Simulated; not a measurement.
# Ba5Cd2Sb4O2, r2SCAN: a self-consistent calculation at fixed positions

Program: an electronic-structure code (development build), plane waves with its own PAW datasets. The cell is disordered. It was generated, and needn't be a real material.

## Input

Lengths are in Å, energies in eV and positions fractional. Keys for the starting density, mixing and convergence are left out.

```yaml
crystal:
  lattice:
    - [8.243812, -0.248585, -1.117829]
    - [-0.909394, 6.507652, -0.792412]
    - [0.510773, -0.281993, 7.453186]
  atoms:
    - { symbol: Ba, position: [0.725707, 0.895748, 0.248457] }
    - { symbol: Ba, position: [0.032073, 0.275971, 0.576927] }
    - { symbol: Ba, position: [0.289963, 0.939777, 0.864529] }
    - { symbol: Ba, position: [0.648342, 0.342278, 0.02322] }
    - { symbol: Ba, position: [0.632264, 0.471432, 0.549056] }
    - { symbol: Cd, position: [0.992172, 0.758644, 0.537335] }
    - { symbol: Cd, position: [0.915215, 0.032292, 0.906433] }
    - { symbol: Sb, position: [0.972869, 0.62246, 0.926108] }
    - { symbol: Sb, position: [0.623824, 0.975929, 0.661919] }
    - { symbol: Sb, position: [0.23421, 0.754006, 0.241594] }
    - { symbol: Sb, position: [0.294129, 0.352381, 0.278329] }
    - { symbol: O, position: [0.10572, 0.366419, 0.031845] }
    - { symbol: O, position: [0.108957, 0.036993, 0.172348] }
kpoints:
  mp_grid: { grid: [3, 3, 3], shift: [0.5, 0.0, 0.5] }
magnetization:
  spin_polarized: false
scf:
  occupations: { method: fermi_dirac, width: 0.0513 }
  lower_state_search: "off"
hamiltonian:
  pseudopotentials: { kind: paw }
  xc: r2scan
basis:
  ecutwfc: 500
```

## Result

- Free energy: -73492.4978 eV per cell, -5653.2691 eV per atom (its zero depends on the PAW datasets)
- Energy extrapolated to zero smearing: -73492.4642 eV per cell
- Valence electrons: 162
- k-points at the start of the run: 14
- Spin: not polarised

Electrons near each atom are the smooth valence density's integral over a sphere (radii in Å: Ba 1.40, Cd 1.40, Sb 1.40, O 0.95). The spheres may overlap, only waves up to 11 Å⁻¹ are summed, and the values aren't ionic charges.

| Atom | Electrons |
|---|---|
| Ba 1 | 7.41 |
| Ba 2 | 7.42 |
| Ba 3 | 7.44 |
| Ba 4 | 7.45 |
| Ba 5 | 7.42 |
| Cd 6 | 18.81 |
| Cd 7 | 18.79 |
| Sb 8 | 13.20 |
| Sb 9 | 13.25 |
| Sb 10 | 13.00 |
| Sb 11 | 13.08 |
| O 12 | 5.49 |
| O 13 | 5.52 |

Long-wave Fourier components of the smooth valence density, as its integral over the cell times exp(-iG·r), in electrons:

| h k l | d, Å | Re | Im |
|---|---|---|---|
| 1 0 0 | 8.194 | 39.7 | -0.31 |
| 0 0 1 | 7.341 | 7.52 | 2.12 |
| 0 1 0 | 6.440 | 16.8 | 14.9 |
| 1 0 -1 | 5.737 | 42.1 | -12.4 |
| 1 -1 0 | 5.519 | 4.45 | -4.79 |
| 0 1 -1 | 5.335 | 8.90 | -28.8 |
| 1 0 1 | 5.233 | -18.3 | 7.54 |
| 1 1 0 | 4.705 | 4.11 | 30.0 |
| 1 -1 1 | 4.616 | 0.12 | -3.37 |
| 0 1 1 | 4.463 | 3.64 | 3.71 |
| 1 1 -1 | 4.338 | 8.95 | -3.46 |
| 1 -1 -1 | 4.231 | -3.52 | 15.6 |
| 2 0 0 | 4.097 | 9.51 | -9.75 |
| 2 -1 0 | 3.744 | 3.94 | -5.25 |

This state isn't known to be the ground state.
